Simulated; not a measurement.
# SmTe, revPBE: a self-consistent calculation at fixed positions

Program: an electronic-structure code (development build), plane waves with its own PAW datasets. The cell is a known structure type with other elements put in, then strained and with its atoms displaced. It was generated, and needn't be a real material.

## Input

Lengths are in Å, energies in eV and positions fractional. Keys for the starting density, mixing and convergence are left out.

```yaml
crystal:
  lattice:
    - [3.705433, -0.023686, -0.007115]
    - [-0.023686, 3.73321, 0.018075]
    - [-0.007115, 0.018075, 3.724311]
  atoms:
    - { symbol: Sm, position: [0.925109, 0.88684, 0.140315] }
    - { symbol: Te, position: [0.462466, 0.398426, 0.525567] }
kpoints:
  mp_grid: { grid: [5, 5, 5], shift: [0.0, 0.0, 0.0] }
magnetization:
  spin_polarized: false
scf:
  occupations: { method: fermi_dirac }
  lower_state_search: "off"
hamiltonian:
  pseudopotentials: { kind: paw }
  xc: revpbe
basis:
  ecutwfc: 420
```

## Result

- Free energy: -15235.8093 eV per cell, -7617.9046 eV per atom (its zero depends on the PAW datasets)
- Energy extrapolated to zero smearing: -15235.4069 eV per cell
- Valence electrons: 32
- k-points at the start of the run: 63
- Spin: not polarised

Electrons near each atom are the smooth valence density's integral over a sphere (radii in Å: Sm 1.40, Te 1.40). The spheres may overlap, only waves up to 11 Å⁻¹ are summed, and the values aren't ionic charges.

| Atom | Electrons |
|---|---|
| Sm 1 | 13.86 |
| Te 2 | 14.34 |

Long-wave Fourier components of the smooth valence density, as the integral over the cell of the density times exp(-iG·r), in electrons:

| h k l | d, Å | Re | Im |
|---|---|---|---|
| 0 1 0 | 3.733 | -1.05 | 0.18 |
| 0 0 1 | 3.724 | -4.41 | -6.35 |
| 1 0 0 | 3.705 | -1.55 | 2.15 |
| 0 1 1 | 2.649 | 14.9 | 2.54 |
| 1 -1 0 | 2.647 | 15.1 | -5.08 |
| 1 0 -1 | 2.632 | 9.28 | 10.6 |
| 0 1 -1 | 2.624 | 5.59 | 13.5 |
| 1 0 1 | 2.622 | 15.2 | -2.39 |
| 1 1 0 | 2.613 | 8.11 | 13.2 |
| 1 -1 -1 | 2.167 | -1.69 | 5.05 |
| 1 -1 1 | 2.148 | -2.99 | -1.72 |
| 1 1 1 | 2.143 | 0.58 | -2.54 |
| 1 1 -1 | 2.135 | -5.96 | -0.48 |
| 0 2 0 | 1.866 | 2.23 | 9.59 |

This state isn't known to be the ground state. Spin polarisation was switched off, and a magnetic state may lie much lower.
